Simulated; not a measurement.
# Y2Pb5, PBE: a self-consistent calculation at fixed positions

Program: an electronic-structure code (development build), plane waves with its own PAW datasets. The cell is a crystal's, with a point defect. It was generated, and needn't be a real material.

## Input

Lengths are in Å, energies in eV and positions fractional. Keys for the starting density, mixing and convergence are left out.

```yaml
crystal:
  lattice:
    - [9.368485, 0.037542, -0.145406]
    - [0.018771, 4.772631, 0.077003]
    - [-0.072703, 0.077003, 4.68697]
  atoms:
    - { symbol: "Y", position: [0.973768, 0.007621, 0.946313] }
    - { symbol: "Y", position: [0.503625, 0.026581, 0.969542] }
    - { symbol: Pb, position: [0.991165, 0.48022, 0.473775] }
    - { symbol: Pb, position: [0.527634, 0.460726, 0.478043] }
    - { symbol: Pb, position: [0.224684, 0.971024, 0.540835] }
    - { symbol: Pb, position: [0.220009, 0.482701, 0.954978] }
    - { symbol: Pb, position: [0.763063, 0.470716, 0.043433] }
kpoints:
  mp_grid: { grid: [2, 4, 4], shift: [0.0, 0.0, 0.5] }
magnetization:
  spin_polarized: false
scf:
  occupations: { method: fermi_dirac, width: 0.0266 }
  lower_state_search: "off"
hamiltonian:
  pseudopotentials: { kind: paw }
  xc: pbe
basis:
  ecutwfc: 420
```

## Result

- Free energy: -67229.9512 eV per cell, -9604.2787 eV per atom (its zero depends on the PAW datasets)
- Energy extrapolated to zero smearing: -67229.9468 eV per cell
- Valence electrons: 92
- k-points at the start of the run: 16
- Spin: not polarised

Electrons near each atom are the smooth valence density's integral over a sphere (radii in Å: Y 1.40, Pb 1.40). The spheres may overlap, only waves up to 11 Å⁻¹ are summed, and the values aren't ionic charges.

| Atom | Electrons |
|---|---|
| Y 1 | 8.89 |
| Y 2 | 8.78 |
| Pb 3 | 12.17 |
| Pb 4 | 12.08 |
| Pb 5 | 12.12 |
| Pb 6 | 12.13 |
| Pb 7 | 12.17 |

Long-wave Fourier components of the smooth valence density, as its integral over the cell times exp(-iG·r), in electrons:

| h k l | d, Å | Re | Im |
|---|---|---|---|
| 1 0 0 | 9.365 | 5.58 | -7.76 |
| 0 1 0 | 4.771 | -16.0 | -6.77 |
| 0 0 1 | 4.683 | 4.01 | 3.59 |
| 2 0 0 | 4.682 | 5.12 | -5.74 |
| 1 1 0 | 4.266 | 1.67 | -8.64 |
| 1 0 -1 | 4.242 | -7.10 | 7.30 |
| 1 -1 0 | 4.236 | -4.52 | -12.5 |
| 1 0 1 | 4.137 | 8.35 | 9.94 |
| 0 1 1 | 3.398 | 2.80 | 5.48 |
| 2 0 -1 | 3.364 | -13.9 | 5.72 |
| 2 1 0 | 3.356 | 3.23 | -0.78 |
| 2 -1 0 | 3.327 | 3.47 | 5.82 |
| 0 1 -1 | 3.289 | 3.98 | -9.30 |
| 2 0 1 | 3.261 | -11.5 | 2.84 |

This state isn't known to be the ground state.
